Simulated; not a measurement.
# O6H6Y2, PBE: a self-consistent calculation at fixed positions

Program: an electronic-structure code (development build), plane waves with its own PAW datasets. The cell is strained, with displaced atoms. It was generated, and needn't be a real material.

## Input

Lengths are in Å, energies in eV and positions fractional. Keys for the starting density, mixing and convergence are left out.

```yaml
crystal:
  lattice:
    - [6.034384, -0.080581, 0.15182]
    - [-3.086977, 5.557465, -0.13555]
    - [0.085937, -0.038982, 3.299826]
  atoms:
    - { symbol: O, position: [0.374999, 0.305061, 0.252924] }
    - { symbol: O, position: [0.060772, 0.388001, 0.776279] }
    - { symbol: O, position: [0.667223, 0.089668, 0.246864] }
    - { symbol: O, position: [0.605214, 0.686086, 0.742841] }
    - { symbol: O, position: [0.909863, 0.635051, 0.240294] }
    - { symbol: O, position: [0.330059, 0.91283, 0.766118] }
    - { symbol: H, position: [0.264668, 0.164211, 0.259523] }
    - { symbol: H, position: [0.136271, 0.281279, 0.739288] }
    - { symbol: H, position: [0.850776, 0.125896, 0.273087] }
    - { symbol: H, position: [0.738931, 0.858724, 0.752897] }
    - { symbol: H, position: [0.900294, 0.739157, 0.268858] }
    - { symbol: H, position: [0.125375, 0.868714, 0.746797] }
    - { symbol: "Y", position: [0.307852, 0.650497, 0.252999] }
    - { symbol: "Y", position: [0.669252, 0.320256, 0.772683] }
kpoints:
  mp_grid: { grid: [4, 3, 6], shift: [0.5, 0.0, 0.5] }
magnetization:
  spin_polarized: false
scf:
  occupations: { method: fermi_dirac }
  lower_state_search: "off"
hamiltonian:
  pseudopotentials: { kind: paw }
  xc: pbe
total_charge: 2
basis:
  ecutwfc: 420
```

## Result

- Free energy: -11215.8324 eV per cell, -801.1309 eV per atom (its zero depends on the PAW datasets)
- Energy extrapolated to zero smearing: -11215.7227 eV per cell
- Valence electrons: 62
- k-points at the start of the run: 36
- Spin: not polarised

Electrons near each atom are the smooth valence density's integral over a sphere (radii in Å: O 0.95, H 0.66, Y 1.40). The spheres may overlap, only waves up to 11 Å⁻¹ are summed, and the values aren't ionic charges.

| Atom | Electrons |
|---|---|
| O 1 | 5.93 |
| O 2 | 5.83 |
| O 3 | 5.75 |
| O 4 | 5.69 |
| O 5 | 6.03 |
| O 6 | 5.63 |
| H 7 | 1.58 |
| H 8 | 0.99 |
| H 9 | 0.92 |
| H 10 | 0.99 |
| H 11 | 2.08 |
| H 12 | 0.72 |
| Y 13 | 8.92 |
| Y 14 | 9.00 |

Long-wave Fourier components of the smooth valence density, as its integral over the cell times exp(-iG·r), in electrons:

| h k l | d, Å | Re | Im |
|---|---|---|---|
| 0 1 0 | 5.515 | -9.41 | -0.46 |
| 1 -1 0 | 5.346 | -10.8 | -0.23 |
| 1 0 0 | 5.234 | -8.85 | -0.21 |
| 0 0 1 | 3.296 | 1.86 | -0.28 |
| 1 -2 0 | 3.174 | -2.00 | -2.26 |
| 1 1 0 | 3.104 | -1.50 | 1.77 |
| 2 -1 0 | 3.014 | 2.57 | -0.32 |
| 1 -1 1 | 2.878 | -1.69 | -2.09 |
| 0 1 -1 | 2.857 | -1.88 | -1.06 |
| 1 0 1 | 2.833 | -2.35 | -0.38 |
| 0 1 1 | 2.803 | 0.87 | -0.65 |
| 0 2 0 | 2.757 | -8.33 | -1.18 |
| 1 0 -1 | 2.748 | 3.01 | 0.73 |
| 1 -1 -1 | 2.739 | -0.97 | 1.00 |

This state isn't known to be the ground state.
